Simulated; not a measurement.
# In4Sr2Na4, a composed functional: a self-consistent calculation at fixed positions

Program: an electronic-structure code (development build), plane waves with its own PAW datasets. The cell is a known structure type with other elements put in, then strained and with its atoms displaced. It was generated, and needn't be a real material.

## Input

Lengths are in Å, energies in eV and positions fractional. Keys for the starting density, mixing and convergence are left out.

```yaml
crystal:
  lattice:
    - [2.058994, 3.645618, 0.096384]
    - [-2.348806, 3.812942, 0.023298]
    - [0.313481, 0.29638, 19.092901]
  atoms:
    - { symbol: In, position: [0.373685, 0.316104, 0.169908] }
    - { symbol: In, position: [0.669353, 0.716737, 0.668947] }
    - { symbol: In, position: [0.333495, 0.334211, 0.328108] }
    - { symbol: In, position: [0.633986, 0.671498, 0.824913] }
    - { symbol: Sr, position: [0.961819, 0.98945, 0.999348] }
    - { symbol: Sr, position: [0.985947, 0.012614, 0.498805] }
    - { symbol: Na, position: [0.358269, 0.336019, 0.610949] }
    - { symbol: Na, position: [0.674584, 0.677527, 0.111016] }
    - { symbol: Na, position: [0.363057, 0.326872, 0.883925] }
    - { symbol: Na, position: [0.665786, 0.635649, 0.392329] }
kpoints:
  mp_grid: { grid: [5, 5, 1], shift: [0.5, 0.0, 0.0] }
magnetization:
  spin_polarized: false
scf:
  occupations: { method: fermi_dirac }
  lower_state_search: "off"
hamiltonian:
  pseudopotentials: { kind: paw }
  xc: { exchange: rpw86, correlation: none }
basis:
  ecutwfc: 420
```

## Result

- Free energy: -35293.9173 eV per cell, -3529.3917 eV per atom (its zero depends on the PAW datasets)
- Energy extrapolated to zero smearing: -35293.8220 eV per cell
- Valence electrons: 108
- k-points at the start of the run: 13
- Spin: not polarised

Electrons near each atom are the smooth valence density's integral over a sphere (radii in Å: In 1.40, Sr 1.40, Na 1.40). The spheres may overlap, only waves up to 11 Å⁻¹ are summed, and the values aren't ionic charges.

| Atom | Electrons |
|---|---|
| In 1 | 11.45 |
| In 2 | 11.46 |
| In 3 | 11.44 |
| In 4 | 11.45 |
| Sr 5 | 8.02 |
| Sr 6 | 8.03 |
| Na 7 | 8.52 |
| Na 8 | 8.52 |
| Na 9 | 8.52 |
| Na 10 | 8.52 |

Long-wave Fourier components of the smooth valence density, as its integral over the cell times exp(-iG·r), in electrons:

| h k l | d, Å | Re | Im |
|---|---|---|---|
| 0 0 1 | 19.077 | -0.60 | 0.40 |
| 0 0 2 | 9.539 | -3.10 | -0.48 |
| 0 0 3 | 6.359 | -1.02 | -1.21 |
| 0 0 4 | 4.769 | -31.3 | -0.84 |
| 0 1 0 | 3.920 | -18.0 | 0.01 |
| 0 1 -1 | 3.850 | 14.3 | -1.63 |
| 0 1 1 | 3.830 | -12.2 | 2.67 |
| 0 0 5 | 3.815 | 1.58 | -1.41 |
| 1 1 0 | 3.720 | -18.0 | 4.41 |
| 1 1 1 | 3.674 | 10.3 | 0.73 |
| 1 0 0 | 3.662 | -25.7 | 3.72 |
| 0 1 -2 | 3.643 | 14.2 | 3.43 |
| 1 1 -1 | 3.628 | -9.14 | 2.67 |
| 1 0 1 | 3.627 | -11.0 | -0.42 |

This state isn't known to be the ground state.
